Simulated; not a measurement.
# Fe4Sr8W4, a composed functional: a self-consistent calculation at fixed positions

Program: an electronic-structure code (development build), plane waves with its own PAW datasets. The cell is disordered. It was generated, and needn't be a real material.

## Input

Lengths are in Å, energies in eV and positions fractional. Keys for the starting density, mixing and convergence are left out.

```yaml
crystal:
  lattice:
    - [7.344884, 1.39957, 0.609825]
    - [-1.123367, 7.048617, -0.75233]
    - [0.283189, -1.327075, 7.861745]
  atoms:
    - { symbol: Fe, position: [0.208177, 0.206875, 0.490637] }
    - { symbol: Fe, position: [0.252462, 0.160571, 0.110056] }
    - { symbol: Fe, position: [0.608361, 0.578606, 0.609721] }
    - { symbol: Fe, position: [0.938145, 0.051086, 0.116806] }
    - { symbol: Sr, position: [0.831263, 0.2327, 0.485916] }
    - { symbol: Sr, position: [0.193634, 0.751655, 0.11669] }
    - { symbol: Sr, position: [0.517675, 0.007235, 0.27989] }
    - { symbol: Sr, position: [0.810035, 0.703589, 0.341664] }
    - { symbol: Sr, position: [0.826146, 0.973564, 0.768857] }
    - { symbol: Sr, position: [0.404373, 0.933754, 0.776921] }
    - { symbol: Sr, position: [0.349103, 0.501457, 0.359852] }
    - { symbol: Sr, position: [0.669617, 0.320235, 0.08432] }
    - { symbol: W, position: [0.052826, 0.358993, 0.949044] }
    - { symbol: W, position: [0.137758, 0.861374, 0.511908] }
    - { symbol: W, position: [0.57961, 0.665866, 0.957204] }
    - { symbol: W, position: [0.055415, 0.556417, 0.682519] }
kpoints:
  mp_grid: { grid: [3, 3, 3], shift: [0.0, 0.5, 0.5] }
magnetization:
  spin_polarized: false
scf:
  occupations: { method: fermi_dirac }
  lower_state_search: "off"
hamiltonian:
  pseudopotentials: { kind: paw }
  xc: { exchange: { b88: 0.21, pbe: 0.79 }, correlation: lda }
basis:
  ecutwfc: 420
```

## Result

- Free energy: -88649.0466 eV per cell, -5540.5654 eV per atom (its zero depends on the PAW datasets)
- Energy extrapolated to zero smearing: -88648.4968 eV per cell
- Valence electrons: 200
- k-points at the start of the run: 14
- Spin: not polarised

Electrons near each atom are the smooth valence density's integral over a sphere (radii in Å: Fe 1.40, Sr 1.40, W 1.40). The spheres may overlap, only waves up to 11 Å⁻¹ are summed, and the values aren't ionic charges.

| Atom | Electrons |
|---|---|
| Fe 1 | 15.50 |
| Fe 2 | 15.56 |
| Fe 3 | 15.47 |
| Fe 4 | 15.48 |
| Sr 5 | 8.26 |
| Sr 6 | 8.33 |
| Sr 7 | 8.30 |
| Sr 8 | 8.25 |
| Sr 9 | 8.29 |
| Sr 10 | 8.25 |
| Sr 11 | 8.33 |
| Sr 12 | 8.33 |
| W 13 | 12.14 |
| W 14 | 12.44 |
| W 15 | 12.21 |
| W 16 | 12.15 |

Long-wave Fourier components of the smooth valence density, as its integral over the cell times exp(-iG·r), in electrons:

| h k l | d, Å | Re | Im |
|---|---|---|---|
| 0 0 1 | 7.643 | -1.58 | -7.54 |
| 1 0 0 | 7.468 | 16.3 | -14.8 |
| 0 1 0 | 6.899 | 6.26 | -4.85 |
| 0 1 -1 | 6.009 | 27.7 | 9.82 |
| 1 0 1 | 5.609 | -9.07 | 6.37 |
| 1 1 0 | 5.188 | -1.95 | -28.1 |
| 1 0 -1 | 5.109 | 10.1 | 5.51 |
| 1 -1 0 | 4.955 | 26.5 | 5.89 |
| 1 -1 1 | 4.759 | -11.9 | 5.15 |
| 1 1 -1 | 4.608 | -8.87 | 1.73 |
| 0 1 1 | 4.538 | -6.97 | -27.7 |
| 1 1 1 | 4.035 | 8.36 | -11.5 |
| 0 0 2 | 3.822 | 26.6 | -28.2 |
| 0 1 -2 | 3.818 | -0.82 | -13.3 |

This state isn't known to be the ground state.
